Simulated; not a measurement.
# Ag2Br2, r2SCAN: a self-consistent calculation at fixed positions

Program: an electronic-structure code (development build), plane waves with its own PAW datasets. The cell is a slab in vacuum. It was generated, and needn't be a real material.

## Input

Lengths are in Å, energies in eV and positions fractional. Keys for the starting density, mixing and convergence are left out.

```yaml
crystal:
  lattice:
    - [4.141044, 0.0, 0.0]
    - [-2.072136, -3.569029, 0.0]
    - [0.0, 0.0, 22.39121039]
  atoms:
    - { symbol: Ag, position: [0.365352, 0.51768, 0.37961324] }
    - { symbol: Ag, position: [0.102713, 0.998202, 0.53347844] }
    - { symbol: Br, position: [0.833569, 0.282367, 0.46245507] }
    - { symbol: Br, position: [0.457729, 0.610615, 0.62038676] }
kpoints:
  mp_grid: { grid: [5, 5, 1], shift: [0.0, 0.5, 0.0] }
magnetization:
  spin_polarized: false
scf:
  occupations: { method: cold, width: 0.1647 }
  lower_state_search: "off"
hamiltonian:
  pseudopotentials: { kind: paw }
  xc: r2scan
efield:
  axis: 3
  dipole_correction: true
  amplitude: 0.089
basis:
  ecutwfc: 500
```

## Result

- Free energy: -20792.9927 eV per cell, -5198.2482 eV per atom (its zero depends on the PAW datasets)
- Energy extrapolated to zero smearing: -20792.9993 eV per cell
- Valence electrons: 52
- k-points at the start of the run: 13
- Spin: not polarised

Electrons near each atom are the smooth valence density's integral over a sphere (radii in Å: Ag 1.40, Br 1.40). The spheres may overlap, only waves up to 11 Å⁻¹ are summed, and the values aren't ionic charges.

| Atom | Electrons |
|---|---|
| Ag 1 | 17.79 |
| Ag 2 | 17.84 |
| Br 3 | 6.10 |
| Br 4 | 5.91 |

Long-wave Fourier components of the smooth valence density, as its integral over the cell times exp(-iG·r), in electrons:

| h k l | d, Å | Re | Im |
|---|---|---|---|
| 0 0 1 | 22.391 | -43.8 | -5.81 |
| 0 0 2 | 11.196 | 24.0 | 7.19 |
| 0 0 3 | 7.464 | -3.57 | -2.39 |
| 0 0 4 | 5.598 | -7.71 | -6.67 |
| 0 0 5 | 4.478 | 6.84 | 15.6 |
| 0 0 6 | 3.732 | 1.68 | -20.1 |
| 1 -1 0 | 3.583 | 17.9 | 7.19 |
| 1 0 0 | 3.581 | 0.20 | -16.8 |
| 0 1 0 | 3.569 | -3.54 | 0.44 |
| 1 -1 1 | 3.538 | -7.01 | -4.28 |
| 1 -1 -1 | 3.538 | -22.7 | -2.38 |
| 1 0 1 | 3.536 | -7.45 | 19.3 |
| 1 0 -1 | 3.536 | 0.64 | 7.66 |
| 0 1 1 | 3.525 | -2.20 | 11.2 |

This state isn't known to be the ground state.
